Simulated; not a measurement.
# Pt3ErS8, PBE +U: a self-consistent calculation at fixed positions

Program: an electronic-structure code (development build), plane waves with its own PAW datasets. The cell is a crystal's, with a point defect. It was generated, and needn't be a real material.

## Input

Lengths are in Å, energies in eV and positions fractional. Keys for the starting density, mixing and convergence are left out.

```yaml
crystal:
  lattice:
    - [7.070841, -0.077756, -0.068038]
    - [-3.602759, 6.163666, -0.027861]
    - [-0.048282, -0.050705, 5.048639]
  atoms:
    - { symbol: Pt, position: [0.995426, 0.01369, 0.997174] }
    - { symbol: Er, position: [0.001199, 0.494247, 0.998578], spin: 3.0 }
    - { symbol: Pt, position: [0.501126, 0.967856, 0.009358] }
    - { symbol: Pt, position: [0.516807, 0.499616, 0.006825] }
    - { symbol: S, position: [0.141074, 0.285295, 0.270747] }
    - { symbol: S, position: [0.145531, 0.808463, 0.271224] }
    - { symbol: S, position: [0.647096, 0.335884, 0.262313] }
    - { symbol: S, position: [0.650246, 0.853171, 0.227123] }
    - { symbol: S, position: [0.348105, 0.187854, 0.768223] }
    - { symbol: S, position: [0.362192, 0.640475, 0.752961] }
    - { symbol: S, position: [0.831568, 0.18718, 0.695465] }
    - { symbol: S, position: [0.794646, 0.628083, 0.725271] }
kpoints:
  mp_grid: { grid: [3, 3, 4], shift: [0.5, 0.0, 0.5] }
magnetization:
  spin_polarized: true
scf:
  occupations: { method: fermi_dirac, width: 0.0113 }
hamiltonian:
  pseudopotentials: { kind: paw }
  xc: pbe
  hubbard:
    sites: [{ species: Er, l: f, u_eff: 2.95 }]
    projectors: all-electron-ortho-atomic
basis:
  ecutwfc: 420
```

## Result

- Free energy: -56873.6815 eV per cell, -4739.4735 eV per atom (its zero depends on the PAW datasets)
- Energy extrapolated to zero smearing: -56873.6796 eV per cell
- Valence electrons: 124
- k-points at the start of the run: 18
- Spin: collinear
- Total spin moment of the cell: about 2.7 μB

Electrons near each atom are the smooth valence density's integral over a sphere (radii in Å: Pt 1.40, Er 1.40, S 1.32). The spheres may overlap, only waves up to 11 Å⁻¹ are summed, and the values aren't ionic charges. The spin moments are the program's own, from other spheres that don't overlap.

| Atom | Electrons | Spin moment, μB |
|---|---|---|
| Pt 1 | 17.13 | -0.01 |
| Er 2 | 20.41 | 2.85 |
| Pt 3 | 17.39 | -0.01 |
| Pt 4 | 17.57 | -0.01 |
| S 5 | 5.55 | -0.01 |
| S 6 | 5.33 | -0.01 |
| S 7 | 5.47 | -0.01 |
| S 8 | 5.99 | -0.01 |
| S 9 | 5.41 | -0.01 |
| S 10 | 5.58 | -0.01 |
| S 11 | 5.28 | 0.00 |
| S 12 | 5.46 | 0.00 |

Eigenvalues of the Hubbard occupation matrices (spin up; spin down):

- Er 2 4f: 0.99 1.00 1.00 1.00 1.00 1.00 1.00; 0.01 0.05 0.11 0.99 0.99 1.00 1.00

Long-wave Fourier components of the smooth valence density, as its integral over the cell times exp(-iG·r), in electrons:

| h k l | d, Å | Re | Im |
|---|---|---|---|
| 1 -1 0 | 6.182 | -2.31 | 4.31 |
| 0 1 0 | 6.123 | -5.73 | -1.18 |
| 1 0 0 | 6.064 | 1.88 | 3.49 |
| 0 0 1 | 5.047 | 60.1 | -1.27 |
| 0 1 -1 | 3.934 | -4.43 | 4.99 |
| 1 0 -1 | 3.932 | 2.67 | 0.96 |
| 1 -1 -1 | 3.923 | -2.36 | 2.36 |
| 1 -1 1 | 3.897 | -3.00 | 4.82 |
| 0 1 1 | 3.856 | -2.83 | -1.12 |
| 1 0 1 | 3.829 | 1.53 | 0.43 |
| 1 -2 0 | 3.569 | 4.40 | 10.0 |
| 2 -1 0 | 3.534 | -4.15 | 0.83 |
| 1 1 0 | 3.501 | -2.98 | -6.19 |
| 2 -2 0 | 3.091 | 34.5 | -5.54 |

This state isn't known to be the ground state. An open f shell has many self-consistent states, and a run often ends in a higher one.
